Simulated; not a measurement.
# O8TaRb3, PBE: a self-consistent calculation at fixed positions

Program: an electronic-structure code (development build), plane waves with its own PAW datasets. The cell is a slab in vacuum. It was generated, and needn't be a real material.

## Input

Lengths are in Å, energies in eV and positions fractional. Keys for the starting density, mixing and convergence are left out.

```yaml
crystal:
  lattice:
    - [10.612701, 0.0, 0.0]
    - [-0.680204, -6.319004, 0.0]
    - [0.0, 0.0, 17.66326527]
  atoms:
    - { symbol: O, position: [0.973067, 0.148815, 0.5299928] }
    - { symbol: O, position: [0.676451, 0.724102, 0.53792914] }
    - { symbol: O, position: [0.331974, 0.809898, 0.55757059] }
    - { symbol: O, position: [0.530276, 0.360107, 0.57448156] }
    - { symbol: Ta, position: [0.014855, 0.977743, 0.42551844] }
    - { symbol: Rb, position: [0.749763, 0.323021, 0.50865319] }
    - { symbol: O, position: [0.078629, 0.050865, 0.53924974] }
    - { symbol: O, position: [0.636043, 0.932558, 0.54801773] }
    - { symbol: O, position: [0.369082, 0.695338, 0.49486302] }
    - { symbol: O, position: [0.935104, 0.668197, 0.44827218] }
    - { symbol: Rb, position: [0.38796, 0.169033, 0.47017217] }
    - { symbol: Rb, position: [0.123988, 0.516904, 0.55279501] }
kpoints:
  mp_grid: { grid: [2, 3, 1], shift: [0.0, 0.0, 0.0] }
magnetization:
  spin_polarized: false
scf:
  occupations: { method: fermi_dirac }
hamiltonian:
  pseudopotentials: { kind: paw }
  xc: pbe
basis:
  ecutwfc: 420
```

## Result

- Free energy: -24255.7387 eV per cell, -2021.3116 eV per atom (its zero depends on the PAW datasets)
- Energy extrapolated to zero smearing: -24255.4378 eV per cell
- Valence electrons: 88
- k-points at the start of the run: 4
- Spin: not polarised

Electrons near each atom are the smooth valence density's integral over a sphere (radii in Å: O 0.95, Ta 1.40, Rb 1.40). The spheres may overlap, only waves up to 11 Å⁻¹ are summed, and the values aren't ionic charges.

| Atom | Electrons |
|---|---|
| O 1 | 5.80 |
| O 2 | 5.42 |
| O 3 | 5.56 |
| O 4 | 5.28 |
| Ta 5 | 10.83 |
| Rb 6 | 7.48 |
| O 7 | 5.78 |
| O 8 | 5.45 |
| O 9 | 5.54 |
| O 10 | 5.44 |
| Rb 11 | 7.47 |
| Rb 12 | 7.47 |

Long-wave Fourier components of the smooth valence density, as the integral over the cell of the density times exp(-iG·r), in electrons:

| h k l | d, Å | Re | Im |
|---|---|---|---|
| 0 0 1 | 17.663 | -82.5 | 4.64 |
| 1 0 0 | 10.552 | 8.51 | -1.92 |
| 1 0 1 | 9.059 | -7.66 | -5.65 |
| 1 0 -1 | 9.059 | -7.17 | 8.76 |
| 0 0 2 | 8.832 | 67.5 | -9.17 |
| 1 0 2 | 6.772 | 5.12 | 11.3 |
| 1 0 -2 | 6.772 | 4.07 | -12.6 |
| 0 1 0 | 6.319 | 10.3 | 2.36 |
| 0 1 1 | 5.950 | -8.45 | -6.50 |
| 0 1 -1 | 5.950 | -10.2 | 2.25 |
| 0 0 3 | 5.888 | -47.2 | 13.1 |
| 1 -1 0 | 5.697 | 5.40 | -2.00 |
| 1 -1 1 | 5.422 | -10.1 | -3.09 |
| 1 -1 -1 | 5.422 | 1.32 | 5.75 |

This state isn't known to be the ground state.
